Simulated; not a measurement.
# V2B2O6, r2SCAN +U: a self-consistent calculation at fixed positions

Program: an electronic-structure code (development build), plane waves with its own PAW datasets. The cell is a known structure type with other elements put in, at an estimated volume. It was generated, and needn't be a real material.

## Input

Lengths are in Å, energies in eV and positions fractional. Keys for the starting density, mixing and convergence are left out.

```yaml
crystal:
  lattice:
    - [4.46404223, 0.0, 0.0]
    - [-2.23202112, 3.86597946, 0.0]
    - [-2.23202112, 1.28866016, 4.5819191]
  atoms:
    - { symbol: V, position: [0.0, 0.0, 0.0], spin: 2.0 }
    - { symbol: V, position: [0.5, 0.5, 0.5], spin: 2.0 }
    - { symbol: B, position: [0.25, 0.75, 0.75] }
    - { symbol: B, position: [0.75, 0.25, 0.25] }
    - { symbol: O, position: [0.94099, 0.75, 0.75] }
    - { symbol: O, position: [0.25, 0.44099, 0.75] }
    - { symbol: O, position: [0.55901, 0.05901, 0.75] }
    - { symbol: O, position: [0.05901, 0.25, 0.25] }
    - { symbol: O, position: [0.75, 0.55901, 0.25] }
    - { symbol: O, position: [0.44099, 0.94099, 0.25] }
kpoints:
  mp_grid: { grid: [5, 5, 4], shift: [0.5, 0.5, 0.5] }
magnetization:
  spin_polarized: true
scf:
  occupations: { method: fermi_dirac }
  lower_state_search: "off"
hamiltonian:
  pseudopotentials: { kind: paw }
  xc: r2scan
  hubbard:
    projectors: all-electron-ortho-atomic
    sites: [{ species: V, l: d, u_eff: 6.07 }]
basis:
  ecutwfc: 500
```

## Result

- Free energy: -9562.1258 eV per cell, -956.2126 eV per atom (its zero depends on the PAW datasets)
- Energy extrapolated to zero smearing: -9562.1258 eV per cell
- Valence electrons: 68
- k-points at the start of the run: 30
- Spin: collinear
- Total spin moment of the cell: about 4.0 μB

Electrons near each atom are the smooth valence density's integral over a sphere (radii in Å: V 1.40, B 1.15, O 0.95). The spheres may overlap, only waves up to 11 Å⁻¹ are summed, and the values aren't ionic charges. The spin moments are the program's own, from other spheres that don't overlap.

| Atom | Electrons | Spin moment, μB |
|---|---|---|
| V 1 | 13.39 | 1.54 |
| V 2 | 13.39 | 1.54 |
| B 3 | 5.31 | 0.01 |
| B 4 | 5.31 | 0.01 |
| O 5 | 6.06 | -0.01 |
| O 6 | 6.06 | -0.01 |
| O 7 | 6.06 | -0.01 |
| O 8 | 6.06 | -0.01 |
| O 9 | 6.06 | -0.01 |
| O 10 | 6.06 | -0.01 |

Long-wave Fourier components of the smooth valence density, as its integral over the cell times exp(-iG·r), in electrons:

| h k l | d, Å | Re | Im |
|---|---|---|---|
| 0 1 1 | 3.369 | 12.3 | 0.00 |
| 1 -1 0 | 3.369 | 12.3 | 0.00 |
| 1 0 -1 | 3.369 | 12.3 | 0.00 |
| 0 1 -1 | 2.568 | 18.7 | 0.00 |
| 1 0 1 | 2.568 | 18.7 | 0.00 |
| 1 -1 -2 | 2.568 | 18.7 | 0.00 |
| 0 0 2 | 2.291 | -10.1 | 0.00 |
| 1 -2 -1 | 2.232 | 3.53 | 0.00 |
| 1 1 0 | 2.232 | 3.53 | 0.00 |
| 2 -1 -1 | 2.232 | 3.53 | 0.00 |
| 1 -2 0 | 2.007 | -15.9 | 0.00 |
| 1 -2 -2 | 2.007 | 15.9 | 0.00 |
| 1 1 1 | 2.007 | -15.9 | 0.00 |
| 1 1 -1 | 2.007 | 15.9 | 0.00 |

This state isn't known to be the ground state.
